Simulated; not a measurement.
# Ir4Ho2Ge4, PBE: a self-consistent calculation at fixed positions

Program: an electronic-structure code (development build), plane waves with its own PAW datasets. The cell is a known structure type with other elements put in, then strained and with its atoms displaced. It was generated, and needn't be a real material.

## Input

Lengths are in Å, energies in eV and positions fractional. Keys for the starting density, mixing and convergence are left out.

```yaml
crystal:
  lattice:
    - [4.120757, -0.003714, -0.000697]
    - [-0.003714, 4.127482, 0.003186]
    - [-0.001664, 0.007606, 9.833782]
  atoms:
    - { symbol: Ir, position: [0.758198, 0.231623, 0.003766] }
    - { symbol: Ir, position: [0.150806, 0.692162, 0.991729] }
    - { symbol: Ir, position: [0.311138, 0.252905, 0.638491] }
    - { symbol: Ir, position: [0.758664, 0.729964, 0.38526] }
    - { symbol: Ho, position: [0.226882, 0.272519, 0.26188] }
    - { symbol: Ho, position: [0.654064, 0.714693, 0.722766] }
    - { symbol: Ge, position: [0.724273, 0.262056, 0.481327] }
    - { symbol: Ge, position: [0.221832, 0.715759, 0.480021] }
    - { symbol: Ge, position: [0.179304, 0.189409, 0.857994] }
    - { symbol: Ge, position: [0.724232, 0.749589, 0.140199] }
kpoints:
  mp_grid: { grid: [5, 4, 2], shift: [0.0, 0.5, 0.0] }
magnetization:
  spin_polarized: false
scf:
  occupations: { method: fermi_dirac }
  lower_state_search: "off"
hamiltonian:
  pseudopotentials: { kind: paw }
  xc: pbe
basis:
  ecutwfc: 420
```

## Result

- Free energy: -87557.0374 eV per cell, -8755.7037 eV per atom (its zero depends on the PAW datasets)
- Energy extrapolated to zero smearing: -87556.3499 eV per cell
- Valence electrons: 166
- k-points at the start of the run: 20
- Spin: not polarised

Electrons near each atom are the smooth valence density's integral over a sphere (radii in Å: Ir 1.40, Ho 1.40, Ge 1.40). The spheres may overlap, only waves up to 11 Å⁻¹ are summed, and the values aren't ionic charges.

| Atom | Electrons |
|---|---|
| Ir 1 | 16.28 |
| Ir 2 | 16.26 |
| Ir 3 | 16.49 |
| Ir 4 | 16.86 |
| Ho 5 | 19.09 |
| Ho 6 | 19.19 |
| Ge 7 | 13.96 |
| Ge 8 | 13.90 |
| Ge 9 | 13.88 |
| Ge 10 | 13.63 |

Long-wave Fourier components of the smooth valence density, as its integral over the cell times exp(-iG·r), in electrons:

| h k l | d, Å | Re | Im |
|---|---|---|---|
| 0 0 1 | 9.834 | -4.84 | -1.24 |
| 0 0 2 | 4.917 | 11.7 | 3.28 |
| 0 1 0 | 4.128 | -9.89 | -0.49 |
| 1 0 0 | 4.121 | 0.29 | 1.58 |
| 0 1 1 | 3.808 | 7.06 | 0.39 |
| 0 1 -1 | 3.804 | 2.59 | -5.55 |
| 1 0 -1 | 3.801 | 8.00 | 9.66 |
| 1 0 1 | 3.800 | 18.3 | -9.66 |
| 0 0 3 | 3.278 | 10.3 | -8.70 |
| 0 1 2 | 3.164 | 1.85 | 5.31 |
| 0 1 -2 | 3.159 | -4.45 | 1.08 |
| 1 0 -2 | 3.159 | 6.56 | -5.99 |
| 1 0 2 | 3.158 | 18.4 | 21.9 |
| 1 -1 0 | 2.919 | 24.9 | 2.82 |

This state isn't known to be the ground state.
